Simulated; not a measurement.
# Se4TiZr, PBE with spin-orbit coupling: a self-consistent calculation at fixed positions

Program: an electronic-structure code (development build), plane waves with its own PAW datasets. The cell is strained, with displaced atoms. It was generated, and needn't be a real material.

## Input

Lengths are in Å, energies in eV and positions fractional. Keys for the starting density, mixing and convergence are left out.

```yaml
crystal:
  lattice:
    - [6.242738, -0.225492, 0.089889]
    - [-0.135628, 3.650778, -0.011688]
    - [0.091363, -0.019751, 6.224684]
  atoms:
    - { symbol: Se, position: [0.229696, 0.045917, 0.310076] }
    - { symbol: Se, position: [0.741389, 0.988045, 0.670654] }
    - { symbol: Ti, position: [0.029893, 0.970368, 0.974421], spin: 1, spin_axis: [0.01468, -0.00317, 0.99989] }
    - { symbol: Se, position: [0.261862, 0.487689, 0.834272] }
    - { symbol: Se, position: [0.774033, 0.461934, 0.14953] }
    - { symbol: Zr, position: [0.002172, 0.477904, 0.501328] }
kpoints:
  mp_grid: { grid: [3, 5, 3], shift: [0.0, 0.0, 0.5] }
magnetization:
  noncollinear: true
  spin_orbit: true
scf:
  occupations: { method: fermi_dirac }
hamiltonian:
  pseudopotentials: { kind: paw_fr }
  xc: pbe
total_charge: -1
basis:
  ecutwfc: 420
```

## Result

- Free energy: -28558.5445 eV per cell, -4759.7574 eV per atom (its zero depends on the PAW datasets)
- Energy extrapolated to zero smearing: -28558.4812 eV per cell
- Valence electrons: 89
- k-points at the start of the run: 45
- Spin: spinor wavefunctions
- Total spin moment of the cell: about (0.0, 0.0, 0.1) μB

Electrons near each atom are the smooth valence density's integral over a sphere (radii in Å: Se 1.40, Ti 1.40, Zr 1.40). The spheres may overlap, only waves up to 11 Å⁻¹ are summed, and the values aren't ionic charges. The spin moments are the program's own, under a smooth weight round each atom that overlaps its neighbours', so an atom can show some of a neighbour's spin and they needn't add up to the total.

| Atom | Electrons | Spin moment (x, y, z), μB |
|---|---|---|
| Se 1 | 15.33 | 0.00, 0.00, 0.00 |
| Se 2 | 15.19 | 0.00, 0.00, 0.00 |
| Ti 3 | 11.13 | 0.00, 0.00, 0.05 |
| Se 4 | 15.26 | 0.00, 0.00, 0.00 |
| Se 5 | 15.17 | 0.00, 0.00, 0.00 |
| Zr 6 | 10.29 | 0.00, 0.00, 0.01 |

Long-wave Fourier components of the smooth valence density, as its integral over the cell times exp(-iG·r), in electrons:

| h k l | d, Å | Re | Im |
|---|---|---|---|
| 1 0 0 | 6.228 | 22.2 | -2.06 |
| 0 0 1 | 6.223 | 4.01 | 1.78 |
| 1 0 1 | 4.467 | -0.57 | -5.14 |
| 1 0 -1 | 4.340 | 2.60 | 1.12 |
| 0 1 0 | 3.643 | 0.92 | -5.86 |
| 1 -1 0 | 3.250 | 3.09 | -0.11 |
| 0 1 -1 | 3.151 | -2.66 | 0.94 |
| 0 1 1 | 3.138 | -13.3 | 1.14 |
| 2 0 0 | 3.114 | -30.5 | -1.96 |
| 0 0 2 | 3.111 | -9.82 | -0.36 |
| 1 1 0 | 3.049 | -0.84 | -0.74 |
| 1 -1 1 | 2.904 | -26.4 | -3.59 |
| 1 -1 -1 | 2.858 | 43.4 | -7.21 |
| 2 0 1 | 2.817 | -1.43 | 2.17 |

This state isn't known to be the ground state.
